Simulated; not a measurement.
# KErTe2, revPBE: a self-consistent calculation at fixed positions

Program: an electronic-structure code (development build), plane waves with its own PAW datasets. The cell is strained, with displaced atoms. It was generated, and needn't be a real material.

## Input

Lengths are in Å, energies in eV and positions fractional. Keys for the starting density, mixing and convergence are left out.

```yaml
crystal:
  lattice:
    - [2.264677, 3.988093, 0.070639]
    - [-2.23058, 3.968406, 0.006803]
    - [0.105739, -2.570142, 8.164085]
  atoms:
    - { symbol: K, position: [0.52483, 0.480923, 0.508433] }
    - { symbol: Er, position: [0.921553, 0.110767, 0.989794] }
    - { symbol: Te, position: [0.238689, 0.256033, 0.778676] }
    - { symbol: Te, position: [0.722587, 0.765325, 0.196207] }
kpoints:
  mp_grid: { grid: [5, 5, 3], shift: [0.0, 0.5, 0.5] }
magnetization:
  spin_polarized: false
scf:
  occupations: { method: fermi_dirac }
  lower_state_search: "off"
hamiltonian:
  pseudopotentials: { kind: paw }
  xc: revpbe
basis:
  ecutwfc: 420
```

## Result

- Free energy: -27612.5518 eV per cell, -6903.1380 eV per atom (its zero depends on the PAW datasets)
- Energy extrapolated to zero smearing: -27612.2484 eV per cell
- Valence electrons: 63
- k-points at the start of the run: 38
- Spin: not polarised

Electrons near each atom are the smooth valence density's integral over a sphere (radii in Å: K 1.40, Er 1.40, Te 1.40). The spheres may overlap, only waves up to 11 Å⁻¹ are summed, and the values aren't ionic charges.

| Atom | Electrons |
|---|---|
| K 1 | 7.84 |
| Er 2 | 19.93 |
| Te 3 | 14.21 |
| Te 4 | 14.20 |

Long-wave Fourier components of the smooth valence density, as its integral over the cell times exp(-iG·r), in electrons:

| h k l | d, Å | Re | Im |
|---|---|---|---|
| 0 0 1 | 8.186 | 19.9 | 2.33 |
| 0 0 2 | 4.093 | 2.82 | -1.73 |
| 1 1 -1 | 3.914 | 4.52 | -4.39 |
| 1 0 0 | 3.898 | 7.48 | 8.72 |
| 0 1 0 | 3.842 | 7.32 | -11.4 |
| 1 1 0 | 3.806 | -0.40 | -4.81 |
| 0 1 -1 | 3.732 | -3.47 | -7.16 |
| 1 0 -1 | 3.703 | -1.00 | 5.26 |
| 1 0 1 | 3.361 | 37.9 | 11.0 |
| 1 1 -2 | 3.309 | 37.9 | -6.48 |
| 0 1 1 | 3.269 | 37.4 | -8.41 |
| 1 1 1 | 3.121 | 4.17 | -2.35 |
| 0 1 -2 | 3.076 | -4.81 | -9.82 |
| 1 0 -2 | 3.017 | 0.00 | 5.81 |

This state isn't known to be the ground state.
